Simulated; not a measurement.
# Se4Cm2, PBE: a self-consistent calculation at fixed positions

Program: an electronic-structure code (development build), plane waves with its own PAW datasets. The cell is a known structure type with other elements put in, then strained and with its atoms displaced. It was generated, and needn't be a real material.

## Input

Lengths are in Å, energies in eV and positions fractional. Keys for the starting density, mixing and convergence are left out.

```yaml
crystal:
  lattice:
    - [4.025541, 0.010271, 0.014555]
    - [0.010271, 4.052189, -0.044114]
    - [0.029695, -0.090002, 8.34085]
  atoms:
    - { symbol: Se, position: [0.990662, 0.999474, 0.962869] }
    - { symbol: Se, position: [0.463346, 0.42489, 0.956225] }
    - { symbol: Se, position: [0.473135, 0.972567, 0.61197] }
    - { symbol: Se, position: [0.010307, 0.498899, 0.372024] }
    - { symbol: Cm, position: [0.447549, 0.998263, 0.262301] }
    - { symbol: Cm, position: [0.911327, 0.565612, 0.759665] }
kpoints:
  mp_grid: { grid: [5, 5, 2], shift: [0.0, 0.5, 0.0] }
magnetization:
  spin_polarized: false
scf:
  occupations: { method: methfessel_paxton, width: 0.0953 }
  lower_state_search: "off"
hamiltonian:
  pseudopotentials: { kind: paw }
  xc: pbe
basis:
  ecutwfc: 420
```

## Result

- Free energy: -54261.9357 eV per cell, -9043.6560 eV per atom (its zero depends on the PAW datasets)
- Energy extrapolated to zero smearing: -54261.9339 eV per cell
- Valence electrons: 100
- k-points at the start of the run: 26
- Spin: not polarised

Electrons near each atom are the smooth valence density's integral over a sphere (radii in Å: Se 1.40, Cm 1.40). The spheres may overlap, only waves up to 11 Å⁻¹ are summed, and the values aren't ionic charges.

| Atom | Electrons |
|---|---|
| Se 1 | 15.26 |
| Se 2 | 15.23 |
| Se 3 | 15.02 |
| Se 4 | 15.02 |
| Cm 5 | 15.43 |
| Cm 6 | 15.80 |

Long-wave Fourier components of the smooth valence density, as its integral over the cell times exp(-iG·r), in electrons:

| h k l | d, Å | Re | Im |
|---|---|---|---|
| 0 0 1 | 8.339 | 6.89 | 6.54 |
| 0 0 2 | 4.170 | -0.90 | 16.3 |
| 0 1 0 | 4.051 | 2.15 | 1.51 |
| 1 0 0 | 4.025 | -0.67 | -2.57 |
| 0 1 -1 | 3.676 | 3.58 | -1.02 |
| 1 0 1 | 3.635 | -5.82 | 4.33 |
| 1 0 -1 | 3.615 | 11.0 | -2.63 |
| 0 1 1 | 3.613 | -5.33 | -11.8 |
| 0 1 -2 | 2.938 | -1.07 | 13.4 |
| 1 0 2 | 2.907 | -0.86 | 16.4 |
| 1 0 -2 | 2.886 | -0.33 | -23.6 |
| 0 1 2 | 2.875 | 6.58 | -28.3 |
| 1 1 0 | 2.863 | -19.5 | 0.19 |
| 1 -1 0 | 2.848 | -14.0 | -11.5 |

This state isn't known to be the ground state.
